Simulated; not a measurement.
# ReMgSr2O6, PBE +U: a self-consistent calculation at fixed positions

Program: an electronic-structure code (development build), plane waves with its own PAW datasets. The cell is a known structure type with other elements put in, at an estimated volume. It was generated, and needn't be a real material.

## Input

Lengths are in Å, energies in eV and positions fractional. Keys for the starting density, mixing and convergence are left out.

```yaml
crystal:
  lattice:
    - [0.0, 4.06484764, 4.06484764]
    - [4.06484764, 0.0, 4.06484764]
    - [4.06484764, 4.06484764, 0.0]
  atoms:
    - { symbol: Re, position: [0.0, 0.0, 0.0], spin: 2.0 }
    - { symbol: Mg, position: [0.5, 0.5, 0.5] }
    - { symbol: Sr, position: [0.25, 0.25, 0.25] }
    - { symbol: Sr, position: [0.75, 0.75, 0.75] }
    - { symbol: O, position: [0.758312265, 0.241687735, 0.241687735] }
    - { symbol: O, position: [0.241687735, 0.758312265, 0.758312265] }
    - { symbol: O, position: [0.241687735, 0.758312265, 0.241687735] }
    - { symbol: O, position: [0.758312265, 0.241687735, 0.758312265] }
    - { symbol: O, position: [0.241687735, 0.241687735, 0.758312265] }
    - { symbol: O, position: [0.758312265, 0.758312265, 0.241687735] }
kpoints:
  mp_grid: { grid: [4, 4, 4], shift: [0.0, 0.0, 0.0] }
magnetization:
  spin_polarized: true
scf:
  occupations: { method: fermi_dirac, width: 0.0185 }
hamiltonian:
  pseudopotentials: { kind: paw }
  xc: pbe
  hubbard:
    sites: [{ species: Re, l: d, u_eff: 3.34 }]
    projectors: all-electron-ortho-atomic
basis:
  ecutwfc: 420
```

## Result

- Free energy: -23290.6555 eV per cell, -2329.0656 eV per atom (its zero depends on the PAW datasets)
- Energy extrapolated to zero smearing: -23290.6555 eV per cell
- Valence electrons: 81
- k-points at the start of the run: 36 (the crystal's symmetry wasn't imposed)
- Spin: collinear
- Total spin moment of the cell: about 1.0 μB

Electrons near each atom are the smooth valence density's integral over a sphere (radii in Å: Re 1.40, Mg 1.40, Sr 1.40, O 0.95). The spheres may overlap, only waves up to 11 Å⁻¹ are summed, and the values aren't ionic charges. The spin moments are the program's own, from other spheres that don't overlap.

| Atom | Electrons | Spin moment, μB |
|---|---|---|
| Re 1 | 14.27 | 0.51 |
| Mg 2 | 9.53 | 0.00 |
| Sr 3 | 7.98 | 0.01 |
| Sr 4 | 7.98 | 0.01 |
| O 5 | 5.70 | 0.01 |
| O 6 | 5.70 | 0.01 |
| O 7 | 5.70 | 0.01 |
| O 8 | 5.70 | 0.01 |
| O 9 | 5.70 | 0.01 |
| O 10 | 5.70 | 0.01 |

Eigenvalues of the Hubbard occupation matrices (spin up; spin down):

- Re 1 5d: 0.43 0.43 0.48 0.48 0.95; 0.34 0.39 0.39 0.42 0.42

Long-wave Fourier components of the smooth valence density, as its integral over the cell times exp(-iG·r), in electrons:

| h k l | d, Å | Re | Im |
|---|---|---|---|
| 0 0 1 | 4.694 | 4.50 | 0.00 |
| 0 1 0 | 4.694 | 4.49 | 0.00 |
| 1 0 0 | 4.694 | 4.50 | 0.00 |
| 1 1 1 | 4.694 | 4.50 | 0.00 |
| 0 1 1 | 4.065 | 16.3 | 0.00 |
| 1 0 1 | 4.065 | 16.3 | 0.00 |
| 1 1 0 | 4.065 | 16.3 | 0.00 |
| 0 1 -1 | 2.874 | 14.6 | 0.00 |
| 1 0 -1 | 2.874 | 14.7 | 0.00 |
| 1 1 2 | 2.874 | 14.7 | 0.00 |
| 1 2 1 | 2.874 | 14.6 | 0.00 |
| 1 -1 0 | 2.874 | 14.6 | 0.00 |
| 2 1 1 | 2.874 | 14.7 | 0.00 |
| 0 1 2 | 2.451 | -0.56 | 0.00 |

This state isn't known to be the ground state.
